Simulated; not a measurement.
# Ir4Ca2, a composed functional: a self-consistent calculation at fixed positions

Program: an electronic-structure code (development build), plane waves with its own PAW datasets. The cell is a known structure type with other elements put in, at an estimated volume. It was generated, and needn't be a real material.

## Input

Lengths are in Å, energies in eV and positions fractional. Keys for the starting density, mixing and convergence are left out.

```yaml
crystal:
  lattice:
    - [0.0, 3.727266, 3.727266]
    - [3.727266, 0.0, 3.727266]
    - [3.727266, 3.727266, 0.0]
  atoms:
    - { symbol: Ir, position: [0.625, 0.625, 0.625] }
    - { symbol: Ir, position: [0.125, 0.625, 0.625] }
    - { symbol: Ir, position: [0.625, 0.625, 0.125] }
    - { symbol: Ir, position: [0.625, 0.125, 0.625] }
    - { symbol: Ca, position: [0.0, 0.0, 0.0] }
    - { symbol: Ca, position: [0.25, 0.25, 0.25] }
kpoints:
  mp_grid: { grid: [3, 3, 3], shift: [0, 0, 0] }
magnetization:
  spin_polarized: false
scf:
  occupations: { method: fermi_dirac, width: 0.0749 }
hamiltonian:
  pseudopotentials: { kind: paw }
  xc: { preset: r2scan0, exx: 0.189 }
basis:
  ecutwfc: 500
```

## Result

The hybrid ran on the mesh above. Its free energy and density were then corrected to a 4×4×4 mesh, by adding the change that an r2SCAN run showed between the two meshes.

- Free energy: -51428.9026 eV per cell, -8571.4838 eV per atom (its zero depends on the PAW datasets)
- Valence electrons: 88
- k-points at the start of the run: 4
- Spin: not polarised

Electrons near each atom are the smooth valence density's integral over a sphere (radii in Å: Ir 1.40, Ca 1.40). The spheres may overlap, only waves up to 11 Å⁻¹ are summed, and the values aren't ionic charges.

| Atom | Electrons |
|---|---|
| Ir 1 | 16.23 |
| Ir 2 | 16.23 |
| Ir 3 | 16.23 |
| Ir 4 | 16.23 |
| Ca 5 | 8.61 |
| Ca 6 | 8.61 |

Long-wave Fourier components of the smooth valence density, as its integral over the cell times exp(-iG·r), in electrons:

| h k l | d, Å | Re | Im |
|---|---|---|---|
| 0 1 0 | 4.304 | -11.1 | 11.1 |
| 1 0 0 | 4.304 | -11.1 | 11.1 |
| 0 0 1 | 4.304 | -11.1 | 11.1 |
| 1 1 1 | 4.304 | -11.1 | -11.1 |
| 1 -1 0 | 2.636 | 9.75 | 0.00 |
| 0 1 -1 | 2.636 | 9.75 | 0.00 |
| 1 0 -1 | 2.636 | 9.75 | 0.00 |
| 1 1 2 | 2.636 | 9.75 | 0.00 |
| 1 2 1 | 2.636 | 9.75 | 0.00 |
| 2 1 1 | 2.636 | 9.75 | 0.00 |
| 0 2 1 | 2.248 | 14.0 | 14.0 |
| 1 1 -1 | 2.248 | 14.0 | -14.0 |
| 1 2 0 | 2.248 | 14.0 | 14.0 |
| 1 -1 1 | 2.248 | 14.0 | -14.0 |

This state isn't known to be the ground state.
